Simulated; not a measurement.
# K4Ag2S8Nb2, PBE: a self-consistent calculation at fixed positions

Program: an electronic-structure code (development build), plane waves with its own PAW datasets. The cell is a slab in vacuum. It was generated, and needn't be a real material.

## Input

Lengths are in Å, energies in eV and positions fractional. Keys for the starting density, mixing and convergence are left out.

```yaml
crystal:
  lattice:
    - [7.199916, 0.0, 0.0]
    - [-1.189497, 11.548034, 0.0]
    - [0.0, 0.0, 13.445158]
  atoms:
    - { symbol: K, position: [0.490049, 0.2181, 0.338862] }
    - { symbol: K, position: [0.665813, 0.402415, 0.07596] }
    - { symbol: K, position: [0.064209, 0.944912, 0.19215] }
    - { symbol: K, position: [0.18096, 0.607761, 0.050047] }
    - { symbol: Ag, position: [0.561552, 0.798534, 0.232009] }
    - { symbol: Ag, position: [0.994934, 0.32363, 0.321162] }
    - { symbol: S, position: [0.869303, 0.185572, 0.186786] }
    - { symbol: S, position: [0.358752, 0.170185, 0.101369] }
    - { symbol: S, position: [0.28325, 0.434633, 0.231753] }
    - { symbol: S, position: [0.72641, 0.468778, 0.367751] }
    - { symbol: S, position: [0.664335, 0.983094, 0.333717] }
    - { symbol: S, position: [0.500496, 0.883966, 0.029297] }
    - { symbol: S, position: [0.279709, 0.686819, 0.303968] }
    - { symbol: S, position: [0.825588, 0.685508, 0.165318] }
    - { symbol: Nb, position: [0.715204, 0.741793, 0.025311] }
    - { symbol: Nb, position: [0.13105, 0.267259, 0.113711] }
kpoints:
  mp_grid: { grid: [3, 2, 1], shift: [0.5, 0.0, 0.0] }
magnetization:
  spin_polarized: false
scf:
  occupations: { method: fermi_dirac }
  lower_state_search: "off"
hamiltonian:
  pseudopotentials: { kind: paw }
  xc: pbe
basis:
  ecutwfc: 420
```

## Result

- Free energy: -37652.7321 eV per cell, -2353.2958 eV per atom (its zero depends on the PAW datasets)
- Energy extrapolated to zero smearing: -37652.3577 eV per cell
- Valence electrons: 148
- k-points at the start of the run: 4
- Spin: not polarised

Electrons near each atom are the smooth valence density's integral over a sphere (radii in Å: K 1.40, Ag 1.40, S 1.32, Nb 1.40). The spheres may overlap, only waves up to 11 Å⁻¹ are summed, and the values aren't ionic charges.

| Atom | Electrons |
|---|---|
| K 1 | 7.82 |
| K 2 | 7.80 |
| K 3 | 7.80 |
| K 4 | 7.81 |
| Ag 5 | 17.95 |
| Ag 6 | 17.92 |
| S 7 | 5.38 |
| S 8 | 5.51 |
| S 9 | 5.09 |
| S 10 | 4.94 |
| S 11 | 5.02 |
| S 12 | 5.17 |
| S 13 | 4.96 |
| S 14 | 5.41 |
| Nb 15 | 11.33 |
| Nb 16 | 11.58 |

Long-wave Fourier components of the smooth valence density, as its integral over the cell times exp(-iG·r), in electrons:

| h k l | d, Å | Re | Im |
|---|---|---|---|
| 0 0 1 | 13.445 | 37.1 | -103 |
| 0 1 0 | 11.548 | -8.81 | -2.36 |
| 0 1 1 | 8.760 | -8.47 | 19.5 |
| 0 1 -1 | 8.760 | 7.80 | 12.9 |
| 1 0 0 | 7.162 | -3.20 | 10.1 |
| 0 0 2 | 6.723 | -26.0 | -17.2 |
| 1 -1 0 | 6.387 | 3.76 | 31.5 |
| 1 0 1 | 6.321 | 0.99 | -1.77 |
| 1 0 -1 | 6.321 | -7.07 | 0.29 |
| 1 1 0 | 5.825 | -28.7 | -25.2 |
| 0 1 2 | 5.810 | 3.48 | 1.60 |
| 0 1 -2 | 5.810 | -17.8 | 10.7 |
| 0 2 0 | 5.774 | -41.0 | 22.4 |
| 1 -1 1 | 5.769 | 44.2 | 1.52 |

This state isn't known to be the ground state.
